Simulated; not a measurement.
# HgAs2O6, r2SCAN: a self-consistent calculation at fixed positions

Program: an electronic-structure code (development build), plane waves with its own PAW datasets. The cell is strained, with displaced atoms. It was generated, and needn't be a real material.

## Input

Lengths are in Å, energies in eV and positions fractional. Keys for the starting density, mixing and convergence are left out.

```yaml
crystal:
  lattice:
    - [4.789122, -0.023313, -0.028914]
    - [-2.414751, 4.208042, 0.050868]
    - [-0.029719, 0.043215, 4.9561]
  atoms:
    - { symbol: Hg, position: [0.007068, 0.978432, 0.008262] }
    - { symbol: As, position: [0.295157, 0.634384, 0.521362] }
    - { symbol: As, position: [0.675567, 0.333458, 0.527201] }
    - { symbol: O, position: [0.366141, 0.994502, 0.282908] }
    - { symbol: O, position: [0.978212, 0.376544, 0.299576] }
    - { symbol: O, position: [0.642968, 0.636364, 0.306202] }
    - { symbol: O, position: [0.007452, 0.630872, 0.72593] }
    - { symbol: O, position: [0.64225, 0.991324, 0.704005] }
    - { symbol: O, position: [0.405599, 0.382225, 0.695774] }
kpoints:
  mp_grid: { grid: [4, 4, 4], shift: [0.0, 0.0, 0.0] }
magnetization:
  spin_polarized: false
scf:
  occupations: { method: fermi_dirac, width: 0.039 }
  lower_state_search: "off"
hamiltonian:
  pseudopotentials: { kind: paw }
  xc: r2scan
basis:
  ecutwfc: 500
```

## Result

- Free energy: -26961.2057 eV per cell, -2995.6895 eV per atom (its zero depends on the PAW datasets)
- Energy extrapolated to zero smearing: -26961.2057 eV per cell
- Valence electrons: 86
- k-points at the start of the run: 36
- Spin: not polarised

Electrons near each atom are the smooth valence density's integral over a sphere (radii in Å: Hg 1.40, As 1.40, O 0.95). The spheres may overlap, only waves up to 11 Å⁻¹ are summed, and the values aren't ionic charges.

| Atom | Electrons |
|---|---|
| Hg 1 | 18.51 |
| As 2 | 16.22 |
| As 3 | 16.72 |
| O 4 | 5.72 |
| O 5 | 5.87 |
| O 6 | 5.76 |
| O 7 | 5.93 |
| O 8 | 5.80 |
| O 9 | 5.99 |

Long-wave Fourier components of the smooth valence density, as the integral over the cell of the density times exp(-iG·r), in electrons:

| h k l | d, Å | Re | Im |
|---|---|---|---|
| 0 0 1 | 4.955 | -16.8 | 2.83 |
| 0 1 0 | 4.196 | -2.31 | 1.79 |
| 1 -1 0 | 4.176 | -1.51 | -3.68 |
| 1 0 0 | 4.142 | 2.85 | 0.39 |
| 0 1 1 | 3.230 | 26.5 | 0.25 |
| 1 -1 -1 | 3.224 | 24.1 | -1.40 |
| 1 0 -1 | 3.181 | 22.3 | 1.51 |
| 1 0 1 | 3.175 | 21.4 | -3.02 |
| 0 1 -1 | 3.175 | 25.6 | 5.90 |
| 1 -1 1 | 3.164 | 23.0 | -4.43 |
| 0 0 2 | 2.478 | 7.40 | -5.58 |
| 1 -2 0 | 2.425 | 17.2 | -4.14 |
| 1 1 0 | 2.405 | 16.6 | 3.84 |
| 2 -1 0 | 2.394 | 13.1 | -0.08 |

This state isn't known to be the ground state.
